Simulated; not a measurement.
# Sn2Li5, PBE: a self-consistent calculation at fixed positions

Program: an electronic-structure code (development build), plane waves with its own PAW datasets. The cell is disordered. It was generated, and needn't be a real material.

## Input

Lengths are in Å, energies in eV and positions fractional. Keys for the starting density, mixing and convergence are left out.

```yaml
crystal:
  lattice:
    - [6.43897, -1.056804, 1.234787]
    - [-0.779224, 4.554172, 0.890889]
    - [-0.406287, 0.86329, 5.167786]
  atoms:
    - { symbol: Sn, position: [0.819407, 0.183608, 0.567441] }
    - { symbol: Sn, position: [0.968262, 0.906054, 0.108673] }
    - { symbol: Li, position: [0.627375, 0.496335, 0.987536] }
    - { symbol: Li, position: [0.390837, 0.052, 0.804565] }
    - { symbol: Li, position: [0.037728, 0.733601, 0.656901] }
    - { symbol: Li, position: [0.219545, 0.43464, 0.202722] }
    - { symbol: Li, position: [0.547251, 0.855444, 0.305753] }
kpoints:
  mp_grid: { grid: [3, 4, 4], shift: [0.5, 0.5, 0.0] }
magnetization:
  spin_polarized: false
scf:
  occupations: { method: fermi_dirac }
  lower_state_search: "off"
hamiltonian:
  pseudopotentials: { kind: paw }
  xc: pbe
basis:
  ecutwfc: 420
```

## Result

- Free energy: -13072.6555 eV per cell, -1867.5222 eV per atom (its zero depends on the PAW datasets)
- Energy extrapolated to zero smearing: -13072.6065 eV per cell
- Valence electrons: 43
- k-points at the start of the run: 24
- Spin: not polarised

Electrons near each atom are the smooth valence density's integral over a sphere (radii in Å: Sn 1.40, Li 1.40). The spheres may overlap, only waves up to 11 Å⁻¹ are summed, and the values aren't ionic charges.

| Atom | Electrons |
|---|---|
| Sn 1 | 12.24 |
| Sn 2 | 12.25 |
| Li 3 | 2.59 |
| Li 4 | 2.60 |
| Li 5 | 2.71 |
| Li 6 | 2.64 |
| Li 7 | 2.59 |

Long-wave Fourier components of the smooth valence density, as its integral over the cell times exp(-iG·r), in electrons:

| h k l | d, Å | Re | Im |
|---|---|---|---|
| 1 0 0 | 6.244 | 13.8 | 11.2 |
| 0 0 1 | 4.805 | 0.23 | -2.51 |
| 1 0 1 | 4.247 | -0.97 | -9.51 |
| 0 1 0 | 4.145 | 11.7 | -1.38 |
| 1 -1 0 | 4.144 | 2.03 | 2.50 |
| 0 1 1 | 4.030 | 7.38 | 9.12 |
| 1 -1 -1 | 3.649 | 12.5 | -1.05 |
| 1 0 -1 | 3.482 | 3.40 | -3.15 |
| 1 1 1 | 3.173 | 1.21 | 3.87 |
| 2 0 0 | 3.122 | 4.11 | 6.94 |
| 1 1 0 | 3.022 | 11.1 | 5.99 |
| 2 -1 0 | 3.021 | 1.01 | -3.62 |
| 2 0 1 | 2.900 | 5.36 | -8.43 |
| 1 -1 1 | 2.795 | 13.4 | -16.0 |

This state isn't known to be the ground state.
